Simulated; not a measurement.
# Nb2N2, r2SCAN: a self-consistent calculation at fixed positions

Program: an electronic-structure code (development build), plane waves with its own PAW datasets. The cell is a known structure type with other elements put in, at an estimated volume. It was generated, and needn't be a real material.

## Input

Lengths are in Å, energies in eV and positions fractional. Keys for the starting density, mixing and convergence are left out.

```yaml
crystal:
  lattice:
    - [4.54859732, 2.27429866, 2.27429866]
    - [2.27429866, 4.54859732, 2.27429866]
    - [2.27429866, 2.27429866, 4.54859732]
  atoms:
    - { symbol: Nb, position: [0.0, 0.0, 0.0], spin: 2.0 }
    - { symbol: Nb, position: [0.5, 0.5, 0.5], spin: 2.0 }
    - { symbol: "N", position: [0.25, 0.25, 0.25] }
    - { symbol: "N", position: [0.75, 0.75, 0.75] }
kpoints:
  mp_grid: { grid: [7, 7, 7], shift: [0.5, 0.5, 0.5] }
magnetization:
  spin_polarized: true
scf:
  occupations: { method: fermi_dirac }
hamiltonian:
  pseudopotentials: { kind: paw }
  xc: r2scan
basis:
  ecutwfc: 500
```

## Result

- Free energy: -9901.0160 eV per cell, -2475.2540 eV per atom (its zero depends on the PAW datasets)
- Energy extrapolated to zero smearing: -9900.9844 eV per cell
- Valence electrons: 36
- k-points at the start of the run: 44
- Spin: collinear, with every site's spin moment under 0.01 μB

Electrons near each atom are the smooth valence density's integral over a sphere (radii in Å: Nb 1.40, N 1.02). The spheres may overlap, only waves up to 11 Å⁻¹ are summed, and the values aren't ionic charges.

| Atom | Electrons |
|---|---|
| Nb 1 | 11.42 |
| Nb 2 | 11.42 |
| N 3 | 4.98 |
| N 4 | 4.98 |

Long-wave Fourier components of the smooth valence density, as its integral over the cell times exp(-iG·r), in electrons:

| h k l | d, Å | Re | Im |
|---|---|---|---|
| 0 1 1 | 2.626 | 5.40 | 0.00 |
| 1 0 1 | 2.626 | 5.40 | 0.00 |
| 1 1 0 | 2.626 | 5.40 | 0.00 |
| 2 2 2 | 2.626 | 5.40 | 0.00 |
| 2 1 1 | 2.274 | 14.4 | 0.00 |
| 1 1 2 | 2.274 | 14.4 | 0.00 |
| 1 2 1 | 2.274 | 14.4 | 0.00 |
| 3 3 2 | 1.608 | 6.94 | 0.00 |
| 3 2 3 | 1.608 | 6.94 | 0.00 |
| 0 1 -1 | 1.608 | 6.94 | 0.00 |
| 1 0 -1 | 1.608 | 6.94 | 0.00 |
| 1 -1 0 | 1.608 | 6.94 | 0.00 |
| 2 3 3 | 1.608 | 6.94 | 0.00 |
| 0 0 2 | 1.371 | 1.07 | 0.00 |

This state isn't known to be the ground state.
